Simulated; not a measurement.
# Nb2Ru4, r2SCAN with spin-orbit coupling: a self-consistent calculation at fixed positions

Program: an electronic-structure code (development build), plane waves with its own PAW datasets. The cell is a known structure type with other elements put in, then strained and with its atoms displaced. It was generated, and needn't be a real material.

## Input

Lengths are in Å, energies in eV and positions fractional. Keys for the starting density, mixing and convergence are left out.

```yaml
crystal:
  lattice:
    - [0.026165, 3.613143, 3.550944]
    - [3.735701, 0.033294, 3.543815]
    - [3.732481, 3.602794, 0.036515]
  atoms:
    - { symbol: Nb, position: [0.046496, 0.957196, 0.017062], spin: 1, spin_axis: [0.71948, 0.69448, 0.00704] }
    - { symbol: Nb, position: [0.293626, 0.253761, 0.232892], spin: -1, spin_axis: [0.71948, 0.69448, 0.00704] }
    - { symbol: Ru, position: [0.608666, 0.650479, 0.613681], spin: 2, spin_axis: [0.71948, 0.69448, 0.00704] }
    - { symbol: Ru, position: [0.109103, 0.563752, 0.66905], spin: -2, spin_axis: [0.71948, 0.69448, 0.00704] }
    - { symbol: Ru, position: [0.664845, 0.57664, 0.151573], spin: 2, spin_axis: [0.71948, 0.69448, 0.00704] }
    - { symbol: Ru, position: [0.654791, 0.127236, 0.607702], spin: -2, spin_axis: [0.71948, 0.69448, 0.00704] }
kpoints:
  mp_grid: { grid: [4, 4, 4], shift: [0.5, 0.5, 0.0] }
magnetization:
  noncollinear: true
  spin_orbit: true
scf:
  occupations: { method: gaussian, width: 0.0362 }
hamiltonian:
  pseudopotentials: { kind: paw_fr }
  xc: r2scan
basis:
  ecutwfc: 500
```

## Result

- Free energy: -32653.1547 eV per cell, -5442.1924 eV per atom (its zero depends on the PAW datasets)
- Energy extrapolated to zero smearing: -32653.1527 eV per cell
- Valence electrons: 90
- k-points at the start of the run: 64
- Spin: spinor wavefunctions, with every site's spin moment under 0.01 μB

Electrons near each atom are the smooth valence density's integral over a sphere (radii in Å: Nb 1.40, Ru 1.40). The spheres may overlap, only waves up to 11 Å⁻¹ are summed, and the values aren't ionic charges.

| Atom | Electrons |
|---|---|
| Nb 1 | 11.20 |
| Nb 2 | 11.22 |
| Ru 3 | 15.51 |
| Ru 4 | 15.54 |
| Ru 5 | 15.66 |
| Ru 6 | 15.57 |

Long-wave Fourier components of the smooth valence density, as its integral over the cell times exp(-iG·r), in electrons:

| h k l | d, Å | Re | Im |
|---|---|---|---|
| 1 1 1 | 4.207 | -6.36 | -9.14 |
| 1 0 0 | 4.168 | -6.88 | 9.15 |
| 0 1 0 | 4.155 | -12.1 | 4.89 |
| 0 0 1 | 4.149 | -7.60 | 6.37 |
| 0 1 1 | 3.721 | -2.49 | 0.57 |
| 1 0 1 | 3.591 | 7.01 | -2.74 |
| 1 1 0 | 3.529 | -2.64 | 0.69 |
| 1 1 2 | 2.592 | 11.3 | -0.62 |
| 1 -1 0 | 2.576 | 8.89 | -2.79 |
| 1 2 1 | 2.571 | 9.37 | 7.85 |
| 1 0 -1 | 2.550 | 10.6 | -7.55 |
| 2 1 1 | 2.533 | 9.30 | -13.2 |
| 0 1 -1 | 2.502 | 9.13 | 1.66 |
| 1 2 2 | 2.237 | 12.2 | -16.0 |

This state isn't known to be the ground state.
